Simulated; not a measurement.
# AsGe2Rh2, r2SCAN: a self-consistent calculation at fixed positions

Program: an electronic-structure code (development build), plane waves with its own PAW datasets. The cell is a known structure type with other elements put in, at an estimated volume. It was generated, and needn't be a real material.

## Input

Lengths are in Å, energies in eV and positions fractional. Keys for the starting density, mixing and convergence are left out.

```yaml
crystal:
  lattice:
    - [0.0, 3.991282, 0.0]
    - [3.991282, 0.0, 0.0]
    - [1.995641, 1.995641, -4.964541]
  atoms:
    - { symbol: As, position: [0.0, 0.0, 0.0] }
    - { symbol: Ge, position: [0.378, 0.378, 0.244] }
    - { symbol: Ge, position: [0.622, 0.622, 0.756] }
    - { symbol: Rh, position: [0.75, 0.25, 0.5] }
    - { symbol: Rh, position: [0.25, 0.75, 0.5] }
kpoints:
  mp_grid: { grid: [5, 5, 4], shift: [0.0, 0.0, 0.5] }
magnetization:
  spin_polarized: false
scf:
  occupations: { method: fermi_dirac }
  lower_state_search: "off"
hamiltonian:
  pseudopotentials: { kind: paw }
  xc: r2scan
basis:
  ecutwfc: 500
```

## Result

- Free energy: -26300.9160 eV per cell, -5260.1832 eV per atom (its zero depends on the PAW datasets)
- Energy extrapolated to zero smearing: -26300.8718 eV per cell
- Valence electrons: 77
- k-points at the start of the run: 30
- Spin: not polarised

Electrons near each atom are the smooth valence density's integral over a sphere (radii in Å: As 1.40, Ge 1.40, Rh 1.40). The spheres may overlap, only waves up to 11 Å⁻¹ are summed, and the values aren't ionic charges.

| Atom | Electrons |
|---|---|
| As 1 | 13.73 |
| Ge 2 | 13.51 |
| Ge 3 | 13.51 |
| Rh 4 | 16.62 |
| Rh 5 | 16.62 |

Long-wave Fourier components of the smooth valence density, as its integral over the cell times exp(-iG·r), in electrons:

| h k l | d, Å | Re | Im |
|---|---|---|---|
| 0 0 1 | 4.965 | -14.9 | 0.00 |
| 0 1 0 | 3.703 | -4.24 | 0.00 |
| 0 1 1 | 3.703 | -4.24 | 0.00 |
| 1 0 0 | 3.703 | -4.24 | 0.00 |
| 1 0 1 | 3.703 | -4.24 | 0.00 |
| 1 1 1 | 2.822 | 7.81 | 0.00 |
| 1 -1 0 | 2.822 | 7.82 | 0.00 |
| 0 1 2 | 2.548 | 20.6 | 0.00 |
| 0 1 -1 | 2.548 | 20.5 | 0.00 |
| 1 0 2 | 2.548 | 20.6 | 0.00 |
| 1 0 -1 | 2.548 | 20.5 | 0.00 |
| 0 0 2 | 2.482 | 9.52 | 0.00 |
| 1 1 0 | 2.454 | 26.8 | 0.00 |
| 1 1 2 | 2.454 | 26.8 | 0.00 |

This state isn't known to be the ground state.
